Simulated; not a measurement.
# O6Cr2, PBE with spin-orbit coupling: a self-consistent calculation at fixed positions

Program: an electronic-structure code (development build), plane waves with its own PAW datasets. The cell is strained, with displaced atoms. It was generated, and needn't be a real material.

## Input

Lengths are in Å, energies in eV and positions fractional. Keys for the starting density, mixing and convergence are left out.

```yaml
crystal:
  lattice:
    - [2.4527407, 4.30063, -0.01139086]
    - [2.44588765, -4.29679463, 0.01049826]
    - [0.00107041, 0.0146908, -5.66716338]
  atoms:
    - { symbol: O, position: [0.13111341, 0.44987643, 0.75506202] }
    - { symbol: O, position: [0.47262818, 0.14790587, 0.25565444] }
    - { symbol: Cr, position: [0.91528657, 0.11510795, 0.74398863] }
    - { symbol: Cr, position: [0.11116376, 0.89339852, 0.24288451] }
    - { symbol: O, position: [0.88396476, 0.85968969, 0.01628274] }
    - { symbol: O, position: [0.86906281, 0.87172363, 0.49907157] }
    - { symbol: O, position: [0.63910561, 0.17590904, 0.71986024] }
    - { symbol: O, position: [0.21304084, 0.67022679, 0.23064756] }
kpoints:
  mp_grid: { grid: [4, 4, 3], shift: [0.0, 0.0, 0.5] }
magnetization:
  noncollinear: true
  spin_orbit: true
scf:
  occupations: { method: fermi_dirac }
hamiltonian:
  pseudopotentials: { kind: paw_fr }
  xc: pbe
total_charge: -2
basis:
  ecutwfc: 420
```

## Result

- Free energy: -10145.0339 eV per cell, -1268.1292 eV per atom (its zero depends on the PAW datasets)
- Energy extrapolated to zero smearing: -10144.9251 eV per cell
- Valence electrons: 66
- k-points at the start of the run: 26
- Spin: spinor wavefunctions, with every site's spin moment under 0.01 μB

Electrons near each atom are the smooth valence density's integral over a sphere (radii in Å: O 0.95, Cr 1.40). The spheres may overlap, only waves up to 11 Å⁻¹ are summed, and the values aren't ionic charges.

| Atom | Electrons |
|---|---|
| O 1 | 6.06 |
| O 2 | 5.81 |
| Cr 3 | 17.32 |
| Cr 4 | 17.79 |
| O 5 | 5.81 |
| O 6 | 5.77 |
| O 7 | 5.84 |
| O 8 | 6.10 |

Long-wave Fourier components of the smooth valence density, as its integral over the cell times exp(-iG·r), in electrons:

| h k l | d, Å | Re | Im |
|---|---|---|---|
| 0 0 1 | 5.667 | -0.36 | -0.68 |
| 1 -1 0 | 4.299 | 1.34 | -0.83 |
| 1 0 0 | 4.259 | 21.6 | 0.16 |
| 0 1 0 | 4.253 | 21.9 | 1.44 |
| 1 -1 1 | 3.433 | -25.5 | -0.28 |
| 1 -1 -1 | 3.416 | 25.9 | -1.66 |
| 1 0 1 | 3.409 | -15.4 | 2.32 |
| 0 1 -1 | 3.405 | -20.4 | 5.85 |
| 1 0 -1 | 3.400 | 18.0 | -6.64 |
| 0 1 1 | 3.398 | 18.0 | -1.55 |
| 0 0 2 | 2.834 | -26.0 | -4.39 |
| 2 -1 0 | 2.475 | 5.99 | 14.6 |
| 1 -2 0 | 2.472 | 1.69 | -14.1 |
| 1 1 0 | 2.449 | 13.8 | 16.5 |

A later search on this cell and these settings reached a state 16 meV per atom lower, so the state above isn't the ground state.
